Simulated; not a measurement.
# Rb2DyCsF6, r2SCAN: a self-consistent calculation at fixed positions

Program: an electronic-structure code (development build), plane waves with its own PAW datasets. The cell is a crystal's, with a point defect. It was generated, and needn't be a real material.

## Input

Lengths are in Å, energies in eV and positions fractional. Keys for the starting density, mixing and convergence are left out.

```yaml
crystal:
  lattice:
    - [0.044895, 4.930883, 4.931971]
    - [4.70775, 0.207629, 4.769237]
    - [4.973529, 5.033929, -0.05815]
  atoms:
    - { symbol: Rb, position: [0.507237, 0.512598, 0.510664] }
    - { symbol: Dy, position: [0.997007, 0.012874, 0.987638] }
    - { symbol: Rb, position: [0.251157, 0.253427, 0.240942] }
    - { symbol: Cs, position: [0.732218, 0.774391, 0.734862] }
    - { symbol: F, position: [0.779351, 0.241618, 0.209026] }
    - { symbol: F, position: [0.234841, 0.768301, 0.231696] }
    - { symbol: F, position: [0.224672, 0.759565, 0.774505] }
    - { symbol: F, position: [0.765303, 0.21089, 0.796533] }
    - { symbol: F, position: [0.217746, 0.223671, 0.777518] }
    - { symbol: F, position: [0.763187, 0.778444, 0.237367] }
kpoints:
  mp_grid: { grid: [3, 4, 3], shift: [0.0, 0.0, 0.5] }
magnetization:
  spin_polarized: false
scf:
  occupations: { method: fermi_dirac, width: 0.0169 }
  lower_state_search: standard
hamiltonian:
  pseudopotentials: { kind: paw }
  xc: r2scan
basis:
  ecutwfc: 500
```

## Result

- Free energy: -27730.3040 eV per cell, -2773.0304 eV per atom (its zero depends on the PAW datasets)
- Energy extrapolated to zero smearing: -27730.2833 eV per cell
- Valence electrons: 89
- k-points at the start of the run: 19
- Spin: not polarised

Electrons near each atom are the smooth valence density's integral over a sphere (radii in Å: Rb 1.40, Dy 1.40, Cs 1.40, F 0.96). The spheres may overlap, only waves up to 11 Å⁻¹ are summed, and the values aren't ionic charges.

| Atom | Electrons |
|---|---|
| Rb 1 | 7.54 |
| Dy 2 | 17.95 |
| Rb 3 | 7.42 |
| Cs 4 | 6.67 |
| F 5 | 6.73 |
| F 6 | 6.70 |
| F 7 | 6.73 |
| F 8 | 6.76 |
| F 9 | 6.74 |
| F 10 | 6.72 |

Long-wave Fourier components of the smooth valence density, as its integral over the cell times exp(-iG·r), in electrons:

| h k l | d, Å | Re | Im |
|---|---|---|---|
| 0 0 1 | 5.773 | 16.8 | 0.96 |
| 1 1 1 | 5.680 | 15.4 | 2.11 |
| 1 0 0 | 5.610 | 14.6 | 0.10 |
| 0 1 0 | 5.364 | 15.9 | -1.23 |
| 1 1 0 | 4.875 | 24.1 | -1.38 |
| 1 0 1 | 4.870 | 24.3 | 1.14 |
| 0 1 1 | 4.807 | 24.0 | -2.50 |
| 1 1 2 | 3.538 | 16.8 | 0.81 |
| 1 0 -1 | 3.505 | 16.9 | -0.43 |
| 2 1 1 | 3.487 | 16.3 | -0.16 |
| 0 1 -1 | 3.405 | 16.3 | -6.29 |
| 1 2 1 | 3.346 | 15.5 | -2.34 |
| 1 -1 0 | 3.315 | 15.3 | 4.10 |
| 2 1 2 | 2.994 | 7.17 | 2.07 |

This state isn't known to be the ground state.
